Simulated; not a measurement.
# Cu2TiAl, r2SCAN with spin-orbit coupling: a self-consistent calculation at fixed positions

Program: an electronic-structure code (development build), plane waves with its own PAW datasets. The cell is a known structure type with other elements put in, then strained and with its atoms displaced. It was generated, and needn't be a real material.

## Input

Lengths are in Å, energies in eV and positions fractional. Keys for the starting density, mixing and convergence are left out.

```yaml
crystal:
  lattice:
    - [-0.014525, 2.905449, 2.896516]
    - [2.905866, 0.002587, 2.879403]
    - [2.920592, 2.903063, -0.012139]
  atoms:
    - { symbol: Cu, position: [0.316035, 0.196986, 0.182509], spin: 1, spin_axis: [0.70923, 0.70497, -0.00295] }
    - { symbol: Cu, position: [0.833267, 0.726445, 0.676786], spin: 1, spin_axis: [0.70923, 0.70497, -0.00295] }
    - { symbol: Ti, position: [0.543075, 0.490975, 0.501541], spin: 1, spin_axis: [0.70923, 0.70497, -0.00295] }
    - { symbol: Al, position: [0.040769, 0.950652, 0.032371] }
kpoints:
  mp_grid: { grid: [5, 5, 5], shift: [0.5, 0.5, 0.0] }
magnetization:
  noncollinear: true
  spin_orbit: true
scf:
  occupations: { method: fermi_dirac }
hamiltonian:
  pseudopotentials: { kind: paw_fr }
  xc: r2scan
basis:
  ecutwfc: 500
```

## Result

- Free energy: -16303.1603 eV per cell, -4075.7901 eV per atom (its zero depends on the PAW datasets)
- Energy extrapolated to zero smearing: -16303.1272 eV per cell
- Valence electrons: 53
- k-points at the start of the run: 125
- Spin: spinor wavefunctions, with every site's spin moment under 0.01 μB

Electrons near each atom are the smooth valence density's integral over a sphere (radii in Å: Cu 1.40, Ti 1.40, Al 1.40). The spheres may overlap, only waves up to 11 Å⁻¹ are summed, and the values aren't ionic charges.

| Atom | Electrons |
|---|---|
| Cu 1 | 19.14 |
| Cu 2 | 19.14 |
| Ti 3 | 11.24 |
| Al 4 | 2.73 |

Long-wave Fourier components of the smooth valence density, as the integral over the cell of the density times exp(-iG·r), in electrons:

| h k l | d, Å | Re | Im |
|---|---|---|---|
| 1 0 0 | 3.368 | -5.38 | 1.16 |
| 0 0 1 | 3.365 | -7.66 | -0.34 |
| 1 1 1 | 3.346 | -10.8 | 0.81 |
| 0 1 0 | 3.342 | -4.38 | 0.50 |
| 0 1 1 | 2.920 | -14.6 | -17.8 |
| 1 0 1 | 2.903 | -21.5 | -1.46 |
| 1 1 0 | 2.894 | -20.3 | 4.97 |
| 1 0 -1 | 2.066 | 18.8 | -19.6 |
| 1 1 2 | 2.059 | 22.9 | 13.0 |
| 1 -1 0 | 2.059 | 22.2 | -16.6 |
| 2 1 1 | 2.051 | 26.2 | -8.02 |
| 0 1 -1 | 2.048 | 27.2 | -4.33 |
| 1 2 1 | 2.045 | 24.9 | 9.04 |
| 1 -1 -1 | 1.764 | -3.83 | 0.95 |

This state isn't known to be the ground state.
